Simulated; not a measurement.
# Br5Ru2, r2SCAN with spin-orbit coupling: a self-consistent calculation at fixed positions

Program: an electronic-structure code (development build), plane waves with its own PAW datasets. The cell is a crystal's, with a point defect. It was generated, and needn't be a real material.

## Input

Lengths are in Å, energies in eV and positions fractional. Keys for the starting density, mixing and convergence are left out.

```yaml
crystal:
  lattice:
    - [3.214816, 5.568815, -0.000943]
    - [-3.216177, 5.569601, -0.00094]
    - [-3.0e-06, -0.000981, 5.804167]
  atoms:
    - { symbol: Br, position: [0.297607, 0.706065, 0.23508] }
    - { symbol: Br, position: [0.008884, 0.290647, 0.281264] }
    - { symbol: Br, position: [0.646506, 0.332615, 0.76436] }
    - { symbol: Br, position: [0.719284, 0.973852, 0.249864] }
    - { symbol: Br, position: [0.012645, 0.679222, 0.712899] }
    - { symbol: Ru, position: [0.022564, 0.037055, 0.015512] }
    - { symbol: Ru, position: [0.992621, 0.98318, 0.537395] }
kpoints:
  mp_grid: { grid: [3, 3, 3], shift: [0.0, 0.0, 0.5] }
magnetization:
  noncollinear: true
  spin_orbit: true
scf:
  occupations: { method: fermi_dirac }
hamiltonian:
  pseudopotentials: { kind: paw_fr }
  xc: r2scan
total_charge: 1
basis:
  ecutwfc: 500
```

## Result

- Free energy: -25719.5196 eV per cell, -3674.2171 eV per atom (its zero depends on the PAW datasets)
- Energy extrapolated to zero smearing: -25719.4038 eV per cell
- Valence electrons: 66
- k-points at the start of the run: 14
- Spin: spinor wavefunctions, with every site's spin moment under 0.01 μB

Electrons near each atom are the smooth valence density's integral over a sphere (radii in Å: Br 1.40, Ru 1.40). The spheres may overlap, only waves up to 11 Å⁻¹ are summed, and the values aren't ionic charges.

| Atom | Electrons |
|---|---|
| Br 1 | 6.13 |
| Br 2 | 6.26 |
| Br 3 | 5.99 |
| Br 4 | 6.01 |
| Br 5 | 6.28 |
| Ru 6 | 15.10 |
| Ru 7 | 15.24 |

Long-wave Fourier components of the smooth valence density, as its integral over the cell times exp(-iG·r), in electrons:

| h k l | d, Å | Re | Im |
|---|---|---|---|
| 0 0 1 | 5.804 | -1.04 | -3.63 |
| 0 1 0 | 5.570 | 24.0 | -0.67 |
| 1 1 0 | 5.569 | 31.2 | 2.67 |
| 1 0 0 | 5.569 | 31.6 | 2.51 |
| 1 1 -1 | 4.019 | 6.28 | -8.91 |
| 0 1 -1 | 4.019 | 0.14 | 0.28 |
| 1 0 -1 | 4.019 | 1.59 | -3.08 |
| 0 1 1 | 4.019 | 0.44 | -8.15 |
| 1 0 1 | 4.018 | -5.49 | -1.10 |
| 1 1 1 | 4.018 | -4.36 | -3.20 |
| 1 2 0 | 3.216 | 9.88 | -0.90 |
| 1 -1 0 | 3.216 | 14.0 | 2.51 |
| 2 1 0 | 3.215 | 11.1 | -5.18 |
| 0 0 2 | 2.902 | 4.63 | -6.37 |

A later search on this cell and these settings reached a state 26 meV per atom lower, so the state above isn't the ground state.
